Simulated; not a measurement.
# Cu2La2Se2O2, r2SCAN +U: a self-consistent calculation at fixed positions

Program: an electronic-structure code (development build), plane waves with its own PAW datasets. The cell is strained, with displaced atoms. It was generated, and needn't be a real material.

## Input

Lengths are in Å, energies in eV and positions fractional. Keys for the starting density, mixing and convergence are left out.

```yaml
crystal:
  lattice:
    - [3.992034, 0.073331, 0.067371]
    - [0.073331, 3.99779, 0.034004]
    - [0.145729, 0.073553, 8.871453]
  atoms:
    - { symbol: Cu, position: [0.25538, 0.722146, 0.500736] }
    - { symbol: Cu, position: [0.754541, 0.246851, 0.502079] }
    - { symbol: La, position: [0.255629, 0.248089, 0.135931] }
    - { symbol: La, position: [0.755409, 0.748786, 0.862815] }
    - { symbol: Se, position: [0.269641, 0.23275, 0.666292] }
    - { symbol: Se, position: [0.750556, 0.757292, 0.32837] }
    - { symbol: O, position: [0.262634, 0.726857, 0.003684] }
    - { symbol: O, position: [0.766551, 0.251181, 0.989166] }
kpoints:
  mp_grid: { grid: [5, 5, 2], shift: [0.0, 0.5, 0.5] }
magnetization:
  spin_polarized: true
scf:
  occupations: { method: fermi_dirac }
hamiltonian:
  pseudopotentials: { kind: paw }
  xc: r2scan
  hubbard: { projectors: atomic, sites: [{ species: Cu, l: d, u_eff: 4.65 }] }
basis:
  ecutwfc: 500
```

## Result

- Free energy: -37897.1357 eV per cell, -4737.1420 eV per atom (its zero depends on the PAW datasets)
- Energy extrapolated to zero smearing: -37897.1357 eV per cell
- Valence electrons: 104
- k-points at the start of the run: 25
- Spin: collinear, with every site's spin moment under 0.01 μB

Electrons near each atom are the smooth valence density's integral over a sphere (radii in Å: Cu 1.40, La 1.40, Se 1.40, O 0.95). The spheres may overlap, only waves up to 11 Å⁻¹ are summed, and the values aren't ionic charges.

| Atom | Electrons |
|---|---|
| Cu 1 | 18.58 |
| Cu 2 | 18.59 |
| La 3 | 8.33 |
| La 4 | 8.36 |
| Se 5 | 15.26 |
| Se 6 | 15.24 |
| O 7 | 5.79 |
| O 8 | 5.79 |

Long-wave Fourier components of the smooth valence density, as its integral over the cell times exp(-iG·r), in electrons:

| h k l | d, Å | Re | Im |
|---|---|---|---|
| 0 0 1 | 8.867 | -27.3 | 0.39 |
| 0 0 2 | 4.433 | 28.3 | -0.58 |
| 0 1 0 | 3.995 | -1.31 | -0.23 |
| 1 0 0 | 3.988 | -1.48 | 0.10 |
| 1 0 1 | 3.683 | 13.6 | -0.75 |
| 0 1 1 | 3.664 | 14.6 | 1.07 |
| 0 1 -1 | 3.621 | -13.1 | -0.08 |
| 1 0 -1 | 3.594 | -11.7 | 1.27 |
| 1 0 2 | 3.015 | -26.6 | 0.78 |
| 0 1 2 | 2.992 | -29.7 | -1.59 |
| 0 0 3 | 2.956 | -5.13 | 2.40 |
| 0 1 -2 | 2.945 | 21.6 | -0.29 |
| 1 0 -2 | 2.918 | 27.0 | -2.28 |
| 1 1 0 | 2.875 | 8.75 | 2.58 |

This state isn't known to be the ground state.
